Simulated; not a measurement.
# O6AuGd3Pb4Si4, r2SCAN: a self-consistent calculation at fixed positions

Program: an electronic-structure code (development build), plane waves with its own PAW datasets. The cell is a stack of two films. It was generated, and needn't be a real material.

## Input

Lengths are in Å, energies in eV and positions fractional. Keys for the starting density, mixing and convergence are left out.

```yaml
crystal:
  lattice:
    - [5.469316, -0.007294, -0.006624]
    - [-0.039049, 6.191583, -0.001129]
    - [-0.011859, -0.001845, 9.795174]
  atoms:
    - { symbol: O, position: [0.421731, 0.39313, 0.351723] }
    - { symbol: O, position: [0.808991, 0.825097, 0.227629] }
    - { symbol: Au, position: [0.617403, 0.609218, 0.286973] }
    - { symbol: Gd, position: [0.629936, 0.126872, 0.30309], spin: 7.0 }
    - { symbol: O, position: [0.923706, 0.489778, 0.359796] }
    - { symbol: O, position: [0.344614, 0.743937, 0.232961] }
    - { symbol: Gd, position: [0.128497, 0.912653, 0.047565], spin: -7.0 }
    - { symbol: Gd, position: [0.147589, 0.422068, 0.143348], spin: -7.0 }
    - { symbol: O, position: [0.401051, 0.127154, 0.078517] }
    - { symbol: O, position: [0.889901, 0.21123, 0.088064] }
    - { symbol: Pb, position: [0.894098, 0.057904, 0.528737] }
    - { symbol: Pb, position: [0.448293, 0.274802, 0.86651] }
    - { symbol: Pb, position: [0.657681, 0.567938, 0.635424] }
    - { symbol: Pb, position: [0.173126, 0.768063, 0.759953] }
    - { symbol: Si, position: [0.625813, 0.771529, 0.856645] }
    - { symbol: Si, position: [0.146396, 0.567832, 0.53094] }
    - { symbol: Si, position: [0.928036, 0.267676, 0.788252] }
    - { symbol: Si, position: [0.433429, 0.072307, 0.610643] }
kpoints:
  mp_grid: { grid: [4, 3, 2], shift: [0.0, 0.0, 0.5] }
magnetization:
  spin_polarized: true
scf:
  occupations: { method: fermi_dirac, width: 0.1213 }
hamiltonian:
  pseudopotentials: { kind: paw }
  xc: r2scan
basis:
  ecutwfc: 500
```

## Result

- Free energy: -94847.7981 eV per cell, -5269.3221 eV per atom (its zero depends on the PAW datasets)
- Energy extrapolated to zero smearing: -94847.6549 eV per cell
- Valence electrons: 181
- k-points at the start of the run: 12
- Spin: collinear
- Total spin moment of the cell: about -7.0 μB

Electrons near each atom are the smooth valence density's integral over a sphere (radii in Å: O 0.95, Au 1.40, Gd 1.40, Pb 1.40, Si 1.40). The spheres may overlap, only waves up to 11 Å⁻¹ are summed, and the values aren't ionic charges. The spin moments are the program's own, from other spheres that don't overlap.

| Atom | Electrons | Spin moment, μB |
|---|---|---|
| O 1 | 5.88 | 0.01 |
| O 2 | 5.84 | 0.01 |
| Au 3 | 19.34 | 0.00 |
| Gd 4 | 15.93 | 6.72 |
| O 5 | 5.68 | 0.00 |
| O 6 | 5.82 | 0.01 |
| Gd 7 | 15.96 | -6.70 |
| Gd 8 | 15.97 | -6.68 |
| O 9 | 5.76 | 0.02 |
| O 10 | 5.73 | 0.01 |
| Pb 11 | 12.20 | 0.00 |
| Pb 12 | 12.13 | 0.00 |
| Pb 13 | 12.21 | 0.00 |
| Pb 14 | 12.28 | 0.00 |
| Si 15 | 3.17 | 0.01 |
| Si 16 | 3.00 | -0.01 |
| Si 17 | 3.04 | 0.00 |
| Si 18 | 3.13 | -0.01 |

Long-wave Fourier components of the smooth valence density, as its integral over the cell times exp(-iG·r), in electrons:

| h k l | d, Å | Re | Im |
|---|---|---|---|
| 0 0 1 | 9.795 | 6.23 | -34.3 |
| 0 1 0 | 6.191 | -5.06 | -1.67 |
| 1 0 0 | 5.469 | -7.38 | 2.77 |
| 0 1 -1 | 5.234 | 15.5 | -12.3 |
| 0 1 1 | 5.233 | 5.41 | 1.53 |
| 0 0 2 | 4.898 | -27.4 | -9.86 |
| 1 0 -1 | 4.780 | -2.88 | -39.0 |
| 1 0 1 | 4.770 | 19.9 | -27.1 |
| 1 -1 0 | 4.115 | 7.27 | -8.40 |
| 1 1 0 | 4.083 | 16.0 | 7.23 |
| 0 1 -2 | 3.842 | 17.1 | -11.9 |
| 0 1 2 | 3.840 | 30.8 | -21.9 |
| 1 -1 -1 | 3.796 | -23.1 | -11.2 |
| 1 -1 1 | 3.791 | 13.8 | -10.4 |

This state isn't known to be the ground state.
